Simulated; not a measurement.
# F4Pd4, PBE with spin-orbit coupling: a self-consistent calculation at fixed positions

Program: an electronic-structure code (development build), plane waves with its own PAW datasets. The cell is a known structure type with other elements put in, at an estimated volume. It was generated, and needn't be a real material.

## Input

Lengths are in Å, energies in eV and positions fractional. Keys for the starting density, mixing and convergence are left out.

```yaml
crystal:
  lattice:
    - [3.179749, 0.0, 0.0]
    - [0.0, 6.359498, 0.0]
    - [0.0, 0.0, 5.590883]
  atoms:
    - { symbol: F, position: [0.0, 0.0, 0.25] }
    - { symbol: F, position: [0.0, 0.5, 0.25] }
    - { symbol: F, position: [0.0, 0.0, 0.75] }
    - { symbol: F, position: [0.0, 0.5, 0.75] }
    - { symbol: Pd, position: [0.5, 0.0, 0.0], spin: 1, spin_axis: [0.0, 0.0, 1.0] }
    - { symbol: Pd, position: [0.5, 0.5, 0.0], spin: -1, spin_axis: [0.0, 0.0, 1.0] }
    - { symbol: Pd, position: [0.0, 0.25, 0.5], spin: 1, spin_axis: [0.0, 0.0, 1.0] }
    - { symbol: Pd, position: [0.0, 0.75, 0.5], spin: -1, spin_axis: [0.0, 0.0, 1.0] }
kpoints:
  mp_grid: { grid: [6, 3, 3], shift: [0.5, 0.0, 0.5] }
magnetization:
  noncollinear: true
  spin_orbit: true
scf:
  occupations: { method: fermi_dirac }
hamiltonian:
  pseudopotentials: { kind: paw_fr }
  xc: pbe
basis:
  ecutwfc: 420
```

## Result

- Free energy: -31124.4181 eV per cell, -3890.5523 eV per atom (its zero depends on the PAW datasets)
- Energy extrapolated to zero smearing: -31124.3612 eV per cell
- Valence electrons: 100
- k-points at the start of the run: 12
- Spin: spinor wavefunctions
- Total spin moment of the cell: about (0.0, 0.0, 0.0) μB

Electrons near each atom are the smooth valence density's integral over a sphere (radii in Å: F 0.96, Pd 1.40). The spheres may overlap, only waves up to 11 Å⁻¹ are summed, and the values aren't ionic charges. The spin moments are the program's own, under a smooth weight round each atom that overlaps its neighbours', so an atom can show some of a neighbour's spin and they needn't add up to the total.

| Atom | Electrons | Spin moment (x, y, z), μB |
|---|---|---|
| F 1 | 6.73 | 0.00, 0.00, 0.14 |
| F 2 | 6.73 | 0.00, 0.00, -0.14 |
| F 3 | 6.73 | 0.00, 0.00, 0.14 |
| F 4 | 6.73 | 0.00, 0.00, -0.14 |
| Pd 5 | 17.21 | 0.00, 0.00, 0.62 |
| Pd 6 | 17.21 | 0.00, 0.00, -0.62 |
| Pd 7 | 17.21 | 0.00, 0.00, 0.59 |
| Pd 8 | 17.21 | 0.00, 0.00, -0.59 |

Long-wave Fourier components of the smooth valence density, as its integral over the cell times exp(-iG·r), in electrons:

| h k l | d, Å | Re | Im |
|---|---|---|---|
| 0 2 0 | 3.180 | 21.7 | 0.00 |
| 1 0 0 | 3.180 | 21.7 | 0.00 |
| 0 0 2 | 2.795 | 23.5 | 0.00 |
| 0 2 1 | 2.764 | 43.5 | 0.00 |
| 0 2 -1 | 2.764 | 43.5 | 0.00 |
| 1 0 1 | 2.764 | -43.5 | 0.00 |
| 1 0 -1 | 2.764 | -43.5 | 0.00 |
| 1 2 0 | 2.248 | -17.2 | 0.01 |
| 1 -2 0 | 2.248 | -17.2 | -0.01 |
| 0 2 2 | 2.099 | -16.9 | 0.00 |
| 0 2 -2 | 2.099 | -16.9 | 0.00 |
| 1 0 2 | 2.099 | -16.9 | 0.00 |
| 1 0 -2 | 2.099 | -16.9 | 0.00 |
| 1 2 2 | 1.752 | -37.5 | 0.00 |

A later search on this cell and these settings reached a state 1.7 meV per atom lower, so the state above isn't the ground state.
